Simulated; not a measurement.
# La4Fe2Si2O8, a composed functional: a self-consistent calculation at fixed positions

Program: an electronic-structure code (development build), plane waves with its own PAW datasets. The cell is a known structure type with other elements put in, at an estimated volume. It was generated, and needn't be a real material.

## Input

Lengths are in Å, energies in eV and positions fractional. Keys for the starting density, mixing and convergence are left out.

```yaml
crystal:
  lattice:
    - [7.278867, 0.0, 0.0]
    - [0.0, 6.204913, 0.0]
    - [0.0, 0.0, 5.765137]
  atoms:
    - { symbol: La, position: [0.24615, 0.33081, 0.00692] }
    - { symbol: La, position: [0.25385, 0.66919, 0.50692] }
    - { symbol: La, position: [0.75385, 0.33081, 0.00692] }
    - { symbol: La, position: [0.74615, 0.66919, 0.50692] }
    - { symbol: Fe, position: [0.5, 0.82806, 0.99801] }
    - { symbol: Fe, position: [0.0, 0.17194, 0.49801] }
    - { symbol: Si, position: [0.0, 0.83175, 0.00943] }
    - { symbol: Si, position: [0.5, 0.16825, 0.50943] }
    - { symbol: O, position: [0.21837, 0.68523, 0.89528] }
    - { symbol: O, position: [0.28163, 0.31477, 0.39528] }
    - { symbol: O, position: [0.78163, 0.68523, 0.89528] }
    - { symbol: O, position: [0.71837, 0.31477, 0.39528] }
    - { symbol: O, position: [0.0, 0.12537, 0.92156] }
    - { symbol: O, position: [0.5, 0.87463, 0.42156] }
    - { symbol: O, position: [0.5, 0.17326, 0.84733] }
    - { symbol: O, position: [0.0, 0.82674, 0.34733] }
kpoints:
  mp_grid: { grid: [3, 3, 3], shift: [0.0, 0.0, 0.0] }
magnetization:
  spin_polarized: false
scf:
  occupations: { method: fermi_dirac, width: 0.1229 }
  lower_state_search: "off"
hamiltonian:
  pseudopotentials: { kind: paw }
  xc: { exchange: { rpbe: 0.35, b88: 0.65 }, correlation: lyp }
total_charge: -2
basis:
  ecutwfc: 420
```

## Result

- Free energy: -39846.4120 eV per cell, -2490.4007 eV per atom (its zero depends on the PAW datasets)
- Energy extrapolated to zero smearing: -39846.0452 eV per cell
- Valence electrons: 134
- k-points at the start of the run: 8
- Spin: not polarised

Electrons near each atom are the smooth valence density's integral over a sphere (radii in Å: La 1.40, Fe 1.40, Si 1.40, O 0.95). The spheres may overlap, only waves up to 11 Å⁻¹ are summed, and the values aren't ionic charges.

| Atom | Electrons |
|---|---|
| La 1 | 8.58 |
| La 2 | 8.58 |
| La 3 | 8.58 |
| La 4 | 8.58 |
| Fe 5 | 15.33 |
| Fe 6 | 15.33 |
| Si 7 | 3.95 |
| Si 8 | 3.95 |
| O 9 | 5.75 |
| O 10 | 5.75 |
| O 11 | 5.75 |
| O 12 | 5.75 |
| O 13 | 5.77 |
| O 14 | 5.77 |
| O 15 | 5.75 |
| O 16 | 5.75 |

Long-wave Fourier components of the smooth valence density, as its integral over the cell times exp(-iG·r), in electrons:

| h k l | d, Å | Re | Im |
|---|---|---|---|
| 0 1 0 | 6.205 | 4.44 | 0.00 |
| 1 1 0 | 4.722 | 0.00 | -15.5 |
| 1 -1 0 | 4.722 | 0.00 | 15.5 |
| 1 0 1 | 4.519 | -16.0 | -1.70 |
| 1 0 -1 | 4.519 | -16.0 | 1.70 |
| 0 1 1 | 4.223 | -1.76 | 8.14 |
| 0 1 -1 | 4.223 | 1.76 | 8.14 |
| 1 1 1 | 3.653 | -8.27 | -1.66 |
| 1 1 -1 | 3.653 | -8.27 | 1.66 |
| 1 -1 1 | 3.653 | -8.27 | -1.66 |
| 1 -1 -1 | 3.653 | -8.27 | 1.66 |
| 2 0 0 | 3.639 | 8.73 | 0.00 |
| 2 1 0 | 3.139 | 38.1 | 0.00 |
| 2 -1 0 | 3.139 | 38.1 | 0.00 |

This state isn't known to be the ground state.
